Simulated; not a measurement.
# CrI2, PBE: a self-consistent calculation at fixed positions

Program: an electronic-structure code (development build), plane waves with its own PAW datasets. The cell is a known structure type with other elements put in, then strained and with its atoms displaced. It was generated, and needn't be a real material.

## Input

Lengths are in Å, energies in eV and positions fractional. Keys for the starting density, mixing and convergence are left out.

```yaml
crystal:
  lattice:
    - [3.99318, -0.035239, 0.006873]
    - [-2.027108, 3.371592, -0.022446]
    - [-1.995216, 1.098736, 6.565508]
  atoms:
    - { symbol: Cr, position: [0.97233, 0.025029, 0.988784] }
    - { symbol: I, position: [0.302981, 0.800568, 0.726978] }
    - { symbol: I, position: [0.625088, 0.274847, 0.253132] }
kpoints:
  mp_grid: { grid: [5, 5, 3], shift: [0.0, 0.5, 0.5] }
magnetization:
  spin_polarized: false
scf:
  occupations: { method: fermi_dirac }
  lower_state_search: "off"
hamiltonian:
  pseudopotentials: { kind: paw }
  xc: pbe
basis:
  ecutwfc: 420
```

## Result

- Free energy: -18402.3357 eV per cell, -6134.1119 eV per atom (its zero depends on the PAW datasets)
- Energy extrapolated to zero smearing: -18402.2091 eV per cell
- Valence electrons: 48
- k-points at the start of the run: 38
- Spin: not polarised

Electrons near each atom are the smooth valence density's integral over a sphere (radii in Å: Cr 1.40, I 1.40). The spheres may overlap, only waves up to 11 Å⁻¹ are summed, and the values aren't ionic charges.

| Atom | Electrons |
|---|---|
| Cr 1 | 13.04 |
| I 2 | 15.11 |
| I 3 | 15.12 |

Long-wave Fourier components of the smooth valence density, as its integral over the cell times exp(-iG·r), in electrons:

| h k l | d, Å | Re | Im |
|---|---|---|---|
| 0 0 1 | 6.575 | 10.2 | 0.73 |
| 1 -1 -1 | 3.401 | 20.7 | 7.21 |
| 1 0 0 | 3.353 | -1.56 | -0.89 |
| 0 1 0 | 3.312 | 11.5 | -1.97 |
| 0 0 2 | 3.288 | -11.5 | -1.29 |
| 1 -1 0 | 3.272 | -7.85 | -5.38 |
| 1 0 -1 | 3.221 | -7.22 | -1.80 |
| 0 1 1 | 3.164 | -11.1 | 2.84 |
| 1 -1 -2 | 2.820 | 23.3 | 6.75 |
| 1 0 1 | 2.798 | 24.7 | 6.92 |
| 0 1 -1 | 2.788 | 26.4 | -7.48 |
| 1 -1 1 | 2.612 | 1.84 | -0.16 |
| 1 0 -2 | 2.581 | 20.0 | 1.44 |
| 0 1 2 | 2.541 | 9.69 | -0.29 |

This state isn't known to be the ground state.
